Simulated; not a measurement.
# K2Ir2In8, PBE: a self-consistent calculation at fixed positions

Program: an electronic-structure code (development build), plane waves with its own PAW datasets. The cell is a known structure type with other elements put in, then strained and with its atoms displaced. It was generated, and needn't be a real material.

## Input

Lengths are in Å, energies in eV and positions fractional. Keys for the starting density, mixing and convergence are left out.

```yaml
crystal:
  lattice:
    - [8.695059, -0.09753, 0.032467]
    - [-0.049609, 4.388909, -0.005898]
    - [0.029703, -0.010609, 8.246341]
  atoms:
    - { symbol: K, position: [0.232305, 0.963384, 0.589778] }
    - { symbol: K, position: [0.781446, 0.909689, 0.422084] }
    - { symbol: Ir, position: [0.250377, 0.995704, 0.207553] }
    - { symbol: Ir, position: [0.757773, 0.980043, 0.823092] }
    - { symbol: In, position: [0.063764, 0.494072, 0.301791] }
    - { symbol: In, position: [0.452639, 0.506766, 0.249456] }
    - { symbol: In, position: [0.582084, 0.487329, 0.686172] }
    - { symbol: In, position: [0.97246, 0.488672, 0.713308] }
    - { symbol: In, position: [0.300297, 0.495457, 0.913346] }
    - { symbol: In, position: [0.737739, 0.543586, 0.050384] }
    - { symbol: In, position: [0.997449, 0.980368, 0.978356] }
    - { symbol: In, position: [0.462445, 0.005415, 0.998645] }
kpoints:
  mp_grid: { grid: [2, 4, 3], shift: [0.5, 0.5, 0.5] }
magnetization:
  spin_polarized: false
scf:
  occupations: { method: fermi_dirac }
  lower_state_search: "off"
hamiltonian:
  pseudopotentials: { kind: paw }
  xc: pbe
basis:
  ecutwfc: 420
```

## Result

- Free energy: -71728.4283 eV per cell, -5977.3690 eV per atom (its zero depends on the PAW datasets)
- Energy extrapolated to zero smearing: -71728.3312 eV per cell
- Valence electrons: 156
- k-points at the start of the run: 12
- Spin: not polarised

Electrons near each atom are the smooth valence density's integral over a sphere (radii in Å: K 1.40, Ir 1.40, In 1.40). The spheres may overlap, only waves up to 11 Å⁻¹ are summed, and the values aren't ionic charges.

| Atom | Electrons |
|---|---|
| K 1 | 7.90 |
| K 2 | 7.88 |
| Ir 3 | 15.91 |
| Ir 4 | 15.95 |
| In 5 | 11.41 |
| In 6 | 11.48 |
| In 7 | 11.40 |
| In 8 | 11.43 |
| In 9 | 11.55 |
| In 10 | 11.49 |
| In 11 | 11.57 |
| In 12 | 11.70 |

Long-wave Fourier components of the smooth valence density, as its integral over the cell times exp(-iG·r), in electrons:

| h k l | d, Å | Re | Im |
|---|---|---|---|
| 1 0 0 | 8.693 | -0.11 | -2.42 |
| 0 0 1 | 8.246 | 31.2 | 2.99 |
| 1 0 1 | 6.005 | -32.8 | 3.38 |
| 1 0 -1 | 5.961 | 18.2 | -2.64 |
| 0 1 0 | 4.388 | -0.63 | 8.85 |
| 2 0 0 | 4.347 | -8.64 | 4.82 |
| 0 0 2 | 4.123 | -14.0 | 3.32 |
| 1 -1 0 | 3.953 | 10.7 | -4.42 |
| 1 1 0 | 3.882 | -0.21 | -1.37 |
| 0 1 -1 | 3.878 | 7.67 | 0.49 |
| 0 1 1 | 3.870 | 11.4 | -0.18 |
| 2 0 1 | 3.857 | -1.67 | 11.5 |
| 2 0 -1 | 3.834 | -2.82 | 11.9 |
| 1 0 2 | 3.736 | -8.81 | 13.8 |

This state isn't known to be the ground state.
